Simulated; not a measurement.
# Y4Ga2Zn10, r2SCAN: a self-consistent calculation at fixed positions

Program: an electronic-structure code (development build), plane waves with its own PAW datasets. The cell is a known structure type with other elements put in, then strained and with its atoms displaced. It was generated, and needn't be a real material.

## Input

Lengths are in Å, energies in eV and positions fractional. Keys for the starting density, mixing and convergence are left out.

```yaml
crystal:
  lattice:
    - [4.363522, 0.002469, 0.01147]
    - [2.17718, -8.212698, -0.162172]
    - [-0.023372, -0.184403, -9.258587]
  atoms:
    - { symbol: "Y", position: [0.739294, 0.395555, 0.799637] }
    - { symbol: "Y", position: [0.199393, 0.564068, 0.30037] }
    - { symbol: "Y", position: [0.008003, 0.023948, 0.001832] }
    - { symbol: "Y", position: [0.003463, 0.029675, 0.489728] }
    - { symbol: Ga, position: [0.438985, 0.12968, 0.759315] }
    - { symbol: Ga, position: [0.551866, 0.919348, 0.268095] }
    - { symbol: Zn, position: [0.217627, 0.585662, 0.929954] }
    - { symbol: Zn, position: [0.85797, 0.364929, 0.430922] }
    - { symbol: Zn, position: [0.832386, 0.413665, 0.097269] }
    - { symbol: Zn, position: [0.12669, 0.654904, 0.618748] }
    - { symbol: Zn, position: [0.325689, 0.330565, 0.985442] }
    - { symbol: Zn, position: [0.733604, 0.674137, 0.50066] }
    - { symbol: Zn, position: [0.703053, 0.6694, 0.97663] }
    - { symbol: Zn, position: [0.367089, 0.312147, 0.519721] }
    - { symbol: Zn, position: [0.606965, 0.772977, 0.767935] }
    - { symbol: Zn, position: [0.460342, 0.173946, 0.240606] }
kpoints:
  mp_grid: { grid: [4, 3, 2], shift: [0.5, 0.0, 0.5] }
magnetization:
  spin_polarized: false
scf:
  occupations: { method: fermi_dirac }
  lower_state_search: "off"
hamiltonian:
  pseudopotentials: { kind: paw }
  xc: r2scan
basis:
  ecutwfc: 500
```

## Result

- Free energy: -56276.6667 eV per cell, -3517.2917 eV per atom (its zero depends on the PAW datasets)
- Energy extrapolated to zero smearing: -56276.5457 eV per cell
- Valence electrons: 190
- k-points at the start of the run: 12
- Spin: not polarised

Electrons near each atom are the smooth valence density's integral over a sphere (radii in Å: Y 1.40, Ga 1.40, Zn 1.40). The spheres may overlap, only waves up to 11 Å⁻¹ are summed, and the values aren't ionic charges.

| Atom | Electrons |
|---|---|
| Y 1 | 8.94 |
| Y 2 | 8.80 |
| Y 3 | 8.64 |
| Y 4 | 8.70 |
| Ga 5 | 11.99 |
| Ga 6 | 12.17 |
| Zn 7 | 11.74 |
| Zn 8 | 11.54 |
| Zn 9 | 11.47 |
| Zn 10 | 11.56 |
| Zn 11 | 11.78 |
| Zn 12 | 11.66 |
| Zn 13 | 11.81 |
| Zn 14 | 11.47 |
| Zn 15 | 11.43 |
| Zn 16 | 11.45 |

Long-wave Fourier components of the smooth valence density, as its integral over the cell times exp(-iG·r), in electrons:

| h k l | d, Å | Re | Im |
|---|---|---|---|
| 0 0 1 | 9.253 | 2.11 | 4.73 |
| 0 1 0 | 8.209 | -25.4 | -6.82 |
| 0 1 1 | 6.267 | -18.5 | -8.25 |
| 0 1 -1 | 6.021 | 6.01 | 5.31 |
| 0 0 2 | 4.626 | 18.2 | 12.9 |
| 1 0 0 | 4.218 | -16.3 | 5.82 |
| 1 1 0 | 4.216 | -32.4 | 5.99 |
| 0 2 0 | 4.104 | -8.90 | -10.1 |
| 0 1 2 | 4.102 | -29.2 | -5.30 |
| 0 1 -2 | 3.963 | -28.4 | 0.80 |
| 1 0 -1 | 3.861 | -9.48 | 0.98 |
| 1 1 1 | 3.844 | -0.95 | -0.42 |
| 1 1 -1 | 3.829 | 3.10 | -6.80 |
| 1 0 1 | 3.816 | -2.81 | -3.97 |

This state isn't known to be the ground state.
